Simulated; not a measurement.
# Ta2S6, a composed functional: a self-consistent calculation at fixed positions

Program: an electronic-structure code (development build), plane waves with its own PAW datasets. The cell is a known structure type with other elements put in, at an estimated volume, with no exact symmetry. It was generated, and needn't be a real material.

## Input

Lengths are in Å, energies in eV and positions fractional. Keys for the starting density, mixing and convergence are left out.

```yaml
crystal:
  lattice:
    - [1.6497792, 2.83083433, 0.09227642]
    - [-1.70896878, 2.86500786, 0.04419026]
    - [0.25360954, 0.4155411, 17.16684563]
  atoms:
    - { symbol: Ta, position: [0.381071, 0.314688, 0.248187] }
    - { symbol: Ta, position: [0.667494, 0.644527, 0.757068] }
    - { symbol: S, position: [0.945969, 0.019317, 0.161004] }
    - { symbol: S, position: [0.972739, 0.983525, 0.656658] }
    - { symbol: S, position: [0.085601, 0.968609, 0.355326] }
    - { symbol: S, position: [0.990265, 0.968867, 0.836343] }
    - { symbol: S, position: [0.99062, 0.073862, 0.003577] }
    - { symbol: S, position: [0.003686, 0.008562, 0.505378] }
kpoints:
  mp_grid: { grid: [6, 6, 1], shift: [0.0, 0.0, 0.5] }
magnetization:
  spin_polarized: false
scf:
  occupations: { method: fermi_dirac }
  lower_state_search: "off"
hamiltonian:
  pseudopotentials: { kind: paw }
  xc: { exchange: slater, correlation: lda }
basis:
  ecutwfc: 420
```

## Result

- Free energy: -24584.1262 eV per cell, -3073.0158 eV per atom (its zero depends on the PAW datasets)
- Energy extrapolated to zero smearing: -24584.0235 eV per cell
- Valence electrons: 62
- k-points at the start of the run: 20
- Spin: not polarised

Electrons near each atom are the smooth valence density's integral over a sphere (radii in Å: Ta 1.40, S 1.32). The spheres may overlap, only waves up to 11 Å⁻¹ are summed, and the values aren't ionic charges.

| Atom | Electrons |
|---|---|
| Ta 1 | 11.39 |
| Ta 2 | 11.51 |
| S 3 | 5.57 |
| S 4 | 5.31 |
| S 5 | 5.23 |
| S 6 | 5.63 |
| S 7 | 4.76 |
| S 8 | 4.79 |

Long-wave Fourier components of the smooth valence density, as its integral over the cell times exp(-iG·r), in electrons:

| h k l | d, Å | Re | Im |
|---|---|---|---|
| 0 0 1 | 17.146 | 0.00 | 0.37 |
| 0 0 2 | 8.573 | -20.9 | 0.36 |
| 0 0 3 | 5.715 | -2.14 | -1.02 |
| 0 0 4 | 4.287 | 14.9 | -1.29 |
| 0 0 5 | 3.429 | 4.37 | 0.18 |
| 0 1 0 | 2.919 | 7.60 | -1.05 |
| 0 1 -1 | 2.878 | 10.5 | 0.14 |
| 0 1 1 | 2.877 | -11.8 | -2.27 |
| 1 0 0 | 2.864 | 5.73 | 1.43 |
| 0 0 6 | 2.858 | 1.24 | -0.29 |
| 1 0 1 | 2.848 | -10.5 | 3.36 |
| 1 1 0 | 2.845 | 8.77 | 0.04 |
| 1 1 1 | 2.829 | 9.73 | -0.28 |
| 1 0 -1 | 2.803 | 9.71 | -0.60 |

This state isn't known to be the ground state.
